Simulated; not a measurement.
# Sn4Pd2, r2SCAN: a self-consistent calculation at fixed positions

Program: an electronic-structure code (development build), plane waves with its own PAW datasets. The cell is a known structure type with other elements put in, at an estimated volume. It was generated, and needn't be a real material.

## Input

Lengths are in Å, energies in eV and positions fractional. Keys for the starting density, mixing and convergence are left out.

```yaml
crystal:
  lattice:
    - [-3.250951, 3.250951, 2.896801]
    - [3.250951, -3.250951, 2.896801]
    - [3.250951, 3.250951, -2.896801]
  atoms:
    - { symbol: Sn, position: [0.665, 0.165, 0.83] }
    - { symbol: Sn, position: [0.165, 0.335, 0.5] }
    - { symbol: Sn, position: [0.335, 0.835, 0.17] }
    - { symbol: Sn, position: [0.835, 0.665, 0.5] }
    - { symbol: Pd, position: [0.25, 0.25, 0.0] }
    - { symbol: Pd, position: [0.75, 0.75, 0.0] }
kpoints:
  mp_grid: { grid: [4, 4, 4], shift: [0.0, 0.0, 0.0] }
magnetization:
  spin_polarized: false
scf:
  occupations: { method: fermi_dirac }
  lower_state_search: "off"
hamiltonian:
  pseudopotentials: { kind: paw }
  xc: r2scan
basis:
  ecutwfc: 500
```

## Result

- Free energy: -38127.7131 eV per cell, -6354.6188 eV per atom (its zero depends on the PAW datasets)
- Energy extrapolated to zero smearing: -38127.6718 eV per cell
- Valence electrons: 92
- k-points at the start of the run: 13
- Spin: not polarised

Electrons near each atom are the smooth valence density's integral over a sphere (radii in Å: Sn 1.40, Pd 1.40). The spheres may overlap, only waves up to 11 Å⁻¹ are summed, and the values aren't ionic charges.

| Atom | Electrons |
|---|---|
| Sn 1 | 12.24 |
| Sn 2 | 12.24 |
| Sn 3 | 12.24 |
| Sn 4 | 12.24 |
| Pd 5 | 17.45 |
| Pd 6 | 17.45 |

Long-wave Fourier components of the smooth valence density, as the integral over the cell of the density times exp(-iG·r), in electrons:

| h k l | d, Å | Re | Im |
|---|---|---|---|
| 0 0 1 | 4.598 | 18.5 | 0.00 |
| 1 -1 0 | 4.598 | 18.5 | 0.00 |
| 1 -1 -1 | 3.251 | 8.10 | 0.00 |
| 1 -1 1 | 3.251 | 8.10 | 0.00 |
| 1 1 -1 | 2.897 | 8.86 | 0.00 |
| 0 1 1 | 2.599 | 21.4 | 0.00 |
| 1 -2 0 | 2.599 | -21.4 | 0.00 |
| 1 -2 1 | 2.599 | 21.4 | 0.00 |
| 2 -1 -1 | 2.599 | -21.4 | 0.00 |
| 0 1 -2 | 2.599 | -21.4 | 0.00 |
| 1 0 1 | 2.599 | -21.4 | 0.00 |
| 1 0 -2 | 2.599 | 21.4 | 0.00 |
| 2 -1 0 | 2.599 | 21.4 | 0.00 |
| 0 2 -1 | 2.451 | -26.3 | 0.00 |

This state isn't known to be the ground state.
